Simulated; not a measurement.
# Ba2H2Cl2, r2SCAN: a self-consistent calculation at fixed positions

Program: an electronic-structure code (development build), plane waves with its own PAW datasets. The cell is a known structure type with other elements put in, at an estimated volume. It was generated, and needn't be a real material.

## Input

Lengths are in Å, energies in eV and positions fractional. Keys for the starting density, mixing and convergence are left out.

```yaml
crystal:
  lattice:
    - [4.457903, 0.0, 0.0]
    - [0.0, 4.457903, 0.0]
    - [0.0, 0.0, 7.255325]
  atoms:
    - { symbol: Ba, position: [0.0, 0.5, 0.175] }
    - { symbol: Ba, position: [0.5, 0.0, 0.825] }
    - { symbol: H, position: [0.0, 0.0, 0.0] }
    - { symbol: H, position: [0.5, 0.5, 0.0] }
    - { symbol: Cl, position: [0.0, 0.5, 0.67] }
    - { symbol: Cl, position: [0.5, 0.0, 0.33] }
kpoints:
  mp_grid: { grid: [4, 4, 3], shift: [0.0, 0.0, 0.5] }
magnetization:
  spin_polarized: false
scf:
  occupations: { method: fermi_dirac, width: 0.0196 }
  lower_state_search: "off"
hamiltonian:
  pseudopotentials: { kind: paw }
  xc: r2scan
basis:
  ecutwfc: 500
```

## Result

- Free energy: -14138.7235 eV per cell, -2356.4539 eV per atom (its zero depends on the PAW datasets)
- Energy extrapolated to zero smearing: -14138.7235 eV per cell
- Valence electrons: 36
- k-points at the start of the run: 12
- Spin: not polarised

Electrons near each atom are the smooth valence density's integral over a sphere (radii in Å: Ba 1.40, H 0.66, Cl 1.28). The spheres may overlap, only waves up to 11 Å⁻¹ are summed, and the values aren't ionic charges.

| Atom | Electrons |
|---|---|
| Ba 1 | 7.33 |
| Ba 2 | 7.33 |
| H 3 | 0.68 |
| H 4 | 0.68 |
| Cl 5 | 6.22 |
| Cl 6 | 6.22 |

Long-wave Fourier components of the smooth valence density, as its integral over the cell times exp(-iG·r), in electrons:

| h k l | d, Å | Re | Im |
|---|---|---|---|
| 0 0 1 | 7.255 | 3.22 | 0.00 |
| 0 1 1 | 3.798 | 0.00 | 0.50 |
| 0 1 -1 | 3.798 | 0.00 | -0.50 |
| 1 0 1 | 3.798 | 0.00 | -0.50 |
| 1 0 -1 | 3.798 | 0.00 | 0.50 |
| 0 0 2 | 3.628 | -8.27 | 0.00 |
| 1 1 0 | 3.152 | -13.3 | 0.00 |
| 1 -1 0 | 3.152 | -13.3 | 0.00 |
| 1 1 1 | 2.891 | 1.98 | 0.00 |
| 1 1 -1 | 2.891 | 1.98 | 0.00 |
| 1 -1 1 | 2.891 | 1.98 | 0.00 |
| 1 -1 -1 | 2.891 | 1.98 | 0.00 |
| 0 1 2 | 2.814 | 0.00 | 10.3 |
| 0 1 -2 | 2.814 | 0.00 | -10.3 |

This state isn't known to be the ground state.
